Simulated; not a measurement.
# CeSi2Cr2C, PBE +U: a self-consistent calculation at fixed positions

Program: an electronic-structure code (development build), plane waves with its own PAW datasets. The cell is strained, with displaced atoms. It was generated, and needn't be a real material.

## Input

Lengths are in Å, energies in eV and positions fractional. Keys for the starting density, mixing and convergence are left out.

```yaml
crystal:
  lattice:
    - [4.146614, 0.042971, 0.066532]
    - [0.042971, 4.1046, -0.009545]
    - [0.087631, -0.012573, 5.321774]
  atoms:
    - { symbol: Ce, position: [0.946894, 0.969848, 0.015054], spin: 1.0 }
    - { symbol: Si, position: [0.473624, 0.509237, 0.253327] }
    - { symbol: Si, position: [0.505038, 0.507199, 0.75178] }
    - { symbol: Cr, position: [0.990823, 0.503738, 0.495374], spin: -3.0 }
    - { symbol: Cr, position: [0.537502, 0.953257, 0.546036], spin: 3.0 }
    - { symbol: C, position: [0.03376, 0.012848, 0.481747] }
kpoints:
  mp_grid: { grid: [4, 5, 4], shift: [0.5, 0.5, 0.0] }
magnetization:
  spin_polarized: true
scf:
  occupations: { method: cold, width: 0.0492 }
hamiltonian:
  pseudopotentials: { kind: paw }
  xc: pbe
  hubbard:
    projectors: all-electron-ortho-atomic
    sites:
      - { species: Ce, l: f, u_eff: 7.33 }
      - { species: Cr, l: d, u_eff: 5.05 }
basis:
  ecutwfc: 420
```

## Result

- Free energy: -14845.1383 eV per cell, -2474.1897 eV per atom (its zero depends on the PAW datasets)
- Energy extrapolated to zero smearing: -14845.1381 eV per cell
- Valence electrons: 52
- k-points at the start of the run: 40
- Spin: collinear
- Total spin moment of the cell: about -6.6 μB

Electrons near each atom are the smooth valence density's integral over a sphere (radii in Å: Ce 1.40, Si 1.40, Cr 1.40, C 1.06). The spheres may overlap, only waves up to 11 Å⁻¹ are summed, and the values aren't ionic charges. The spin moments are the program's own, from other spheres that don't overlap.

| Atom | Electrons | Spin moment, μB |
|---|---|---|
| Ce 1 | 9.40 | -0.89 |
| Si 2 | 3.59 | 0.15 |
| Si 3 | 3.82 | 0.13 |
| Cr 4 | 13.95 | -2.67 |
| Cr 5 | 13.97 | -2.80 |
| C 6 | 3.79 | 0.53 |

Long-wave Fourier components of the smooth valence density, as its integral over the cell times exp(-iG·r), in electrons:

| h k l | d, Å | Re | Im |
|---|---|---|---|
| 0 0 1 | 5.320 | -18.7 | 1.92 |
| 1 0 0 | 4.144 | 5.77 | 4.66 |
| 0 1 0 | 4.104 | 5.29 | 4.81 |
| 1 0 1 | 3.322 | 0.99 | -4.43 |
| 0 1 -1 | 3.257 | 4.12 | -4.05 |
| 0 1 1 | 3.241 | 2.60 | 0.40 |
| 1 0 -1 | 3.219 | 2.52 | 3.29 |
| 1 1 0 | 2.947 | -10.5 | 0.64 |
| 1 -1 0 | 2.886 | -8.71 | 4.50 |
| 0 0 2 | 2.660 | 19.9 | -4.42 |
| 1 1 1 | 2.599 | 18.1 | 0.42 |
| 1 -1 1 | 2.565 | 15.6 | -5.04 |
| 1 1 -1 | 2.557 | 17.0 | 5.61 |
| 1 -1 -1 | 2.509 | 17.3 | -0.42 |

This state isn't known to be the ground state. An open f shell has many self-consistent states, and a run often ends in a higher one.
